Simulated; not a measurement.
# Gd2Cs2H2Se6, PBE: a self-consistent calculation at fixed positions

Program: an electronic-structure code (development build), plane waves with its own PAW datasets. The cell is a known structure type with other elements put in, at an estimated volume. It was generated, and needn't be a real material.

## Input

Lengths are in Å, energies in eV and positions fractional. Keys for the starting density, mixing and convergence are left out.

```yaml
crystal:
  lattice:
    - [4.142939, 0.0, 0.0]
    - [2.07147, -7.665464, 0.0]
    - [0.0, 0.0, -10.801622]
  atoms:
    - { symbol: Gd, position: [0.0, 0.0, 0.0] }
    - { symbol: Gd, position: [0.0, 0.0, 0.5] }
    - { symbol: Cs, position: [0.74231, 0.51538, 0.75] }
    - { symbol: Cs, position: [0.25769, 0.48462, 0.25] }
    - { symbol: H, position: [0.45829, 0.08342, 0.75] }
    - { symbol: H, position: [0.54171, 0.91658, 0.25] }
    - { symbol: Se, position: [0.37863, 0.24274, 0.95287] }
    - { symbol: Se, position: [0.62137, 0.75726, 0.45287] }
    - { symbol: Se, position: [0.62137, 0.75726, 0.04713] }
    - { symbol: Se, position: [0.37863, 0.24274, 0.54713] }
    - { symbol: Se, position: [0.0596, 0.8808, 0.75] }
    - { symbol: Se, position: [0.9404, 0.1192, 0.25] }
kpoints:
  mp_grid: { grid: [5, 3, 2], shift: [0.5, 0.0, 0.5] }
magnetization:
  spin_polarized: false
scf:
  occupations: { method: gaussian, width: 0.0201 }
  lower_state_search: "off"
hamiltonian:
  pseudopotentials: { kind: paw }
  xc: pbe
basis:
  ecutwfc: 420
```

## Result

- Free energy: -62846.2583 eV per cell, -5237.1882 eV per atom (its zero depends on the PAW datasets)
- Energy extrapolated to zero smearing: -62846.2578 eV per cell
- Valence electrons: 152
- k-points at the start of the run: 8
- Spin: not polarised

Electrons near each atom are the smooth valence density's integral over a sphere (radii in Å: Gd 1.40, Cs 1.40, H 0.66, Se 1.40). The spheres may overlap, only waves up to 11 Å⁻¹ are summed, and the values aren't ionic charges.

| Atom | Electrons |
|---|---|
| Gd 1 | 15.82 |
| Gd 2 | 15.82 |
| Cs 3 | 6.69 |
| Cs 4 | 6.69 |
| H 5 | 0.39 |
| H 6 | 0.39 |
| Se 7 | 14.94 |
| Se 8 | 14.94 |
| Se 9 | 14.94 |
| Se 10 | 14.94 |
| Se 11 | 14.92 |
| Se 12 | 14.92 |

Long-wave Fourier components of the smooth valence density, as its integral over the cell times exp(-iG·r), in electrons:

| h k l | d, Å | Re | Im |
|---|---|---|---|
| 0 1 0 | 7.665 | 44.0 | 0.00 |
| 0 1 1 | 6.251 | -3.26 | 0.00 |
| 0 1 -1 | 6.251 | 3.26 | 0.00 |
| 0 0 2 | 5.401 | 34.0 | 0.00 |
| 0 1 2 | 4.415 | 18.6 | 0.00 |
| 0 1 -2 | 4.415 | 18.6 | 0.00 |
| 1 0 0 | 3.999 | 10.6 | 0.00 |
| 1 1 0 | 3.999 | 10.6 | 0.00 |
| 0 2 0 | 3.833 | -13.6 | 0.00 |
| 1 0 1 | 3.751 | 10.7 | 0.00 |
| 1 0 -1 | 3.751 | -10.7 | 0.00 |
| 1 1 1 | 3.751 | -10.7 | 0.00 |
| 1 1 -1 | 3.751 | 10.7 | 0.00 |
| 0 2 1 | 3.612 | -20.2 | 0.00 |

This state isn't known to be the ground state.
